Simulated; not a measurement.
# Sc4Ag6Si3, PBE: a self-consistent calculation at fixed positions

Program: an electronic-structure code (development build), plane waves with its own PAW datasets. The cell is a crystal's, with a point defect. It was generated, and needn't be a real material.

## Input

Lengths are in Å, energies in eV and positions fractional. Keys for the starting density, mixing and convergence are left out.

```yaml
crystal:
  lattice:
    - [6.601945, -0.016073, 0.02119]
    - [-0.021976, 8.990252, -0.085821]
    - [0.013459, -0.039868, 4.144345]
  atoms:
    - { symbol: Sc, position: [0.405765, 0.156984, 0.012635] }
    - { symbol: Sc, position: [0.588066, 0.852259, 0.003999] }
    - { symbol: Sc, position: [0.89586, 0.341247, 0.012688] }
    - { symbol: Sc, position: [0.112365, 0.672516, 0.994192] }
    - { symbol: Ag, position: [0.192451, 0.417371, 0.482092] }
    - { symbol: Ag, position: [0.803017, 0.582784, 0.488111] }
    - { symbol: Ag, position: [0.697454, 0.093677, 0.529084] }
    - { symbol: Ag, position: [0.298974, 0.906453, 0.529529] }
    - { symbol: Ag, position: [0.993579, 0.996349, 0.976671] }
    - { symbol: Ag, position: [0.50674, 0.51154, 0.018523] }
    - { symbol: Si, position: [0.077878, 0.13819, 0.494498] }
    - { symbol: Si, position: [0.916987, 0.845054, 0.50935] }
    - { symbol: Si, position: [0.568171, 0.355552, 0.520546] }
kpoints:
  mp_grid: { grid: [3, 2, 4], shift: [0.0, 0.0, 0.5] }
magnetization:
  spin_polarized: false
scf:
  occupations: { method: fermi_dirac }
  lower_state_search: "off"
hamiltonian:
  pseudopotentials: { kind: paw }
  xc: pbe
basis:
  ecutwfc: 420
```

## Result

- Free energy: -55996.3954 eV per cell, -4307.4150 eV per atom (its zero depends on the PAW datasets)
- Energy extrapolated to zero smearing: -55996.2480 eV per cell
- Valence electrons: 170
- k-points at the start of the run: 12
- Spin: not polarised

Electrons near each atom are the smooth valence density's integral over a sphere (radii in Å: Sc 1.40, Ag 1.40, Si 1.40). The spheres may overlap, only waves up to 11 Å⁻¹ are summed, and the values aren't ionic charges.

| Atom | Electrons |
|---|---|
| Sc 1 | 9.49 |
| Sc 2 | 9.44 |
| Sc 3 | 9.45 |
| Sc 4 | 9.40 |
| Ag 5 | 18.17 |
| Ag 6 | 18.21 |
| Ag 7 | 18.29 |
| Ag 8 | 18.23 |
| Ag 9 | 18.43 |
| Ag 10 | 18.18 |
| Si 11 | 3.52 |
| Si 12 | 3.56 |
| Si 13 | 3.50 |

Long-wave Fourier components of the smooth valence density, as its integral over the cell times exp(-iG·r), in electrons:

| h k l | d, Å | Re | Im |
|---|---|---|---|
| 0 1 0 | 8.989 | 2.18 | -0.70 |
| 1 0 0 | 6.602 | 2.27 | 2.16 |
| 1 -1 0 | 5.333 | 0.82 | -2.60 |
| 1 1 0 | 5.309 | 5.76 | 0.15 |
| 0 2 0 | 4.495 | 43.5 | 1.56 |
| 0 0 1 | 4.144 | -4.67 | 2.31 |
| 0 1 -1 | 3.791 | 2.60 | -7.56 |
| 0 1 1 | 3.736 | 0.09 | 12.8 |
| 1 -2 0 | 3.724 | -31.0 | 0.10 |
| 1 2 0 | 3.707 | 30.4 | 4.21 |
| 1 0 1 | 3.520 | -3.44 | 1.25 |
| 1 0 -1 | 3.500 | -2.79 | -1.42 |
| 2 0 0 | 3.301 | -4.66 | -1.99 |
| 1 -1 1 | 3.299 | 27.7 | -1.60 |

This state isn't known to be the ground state.
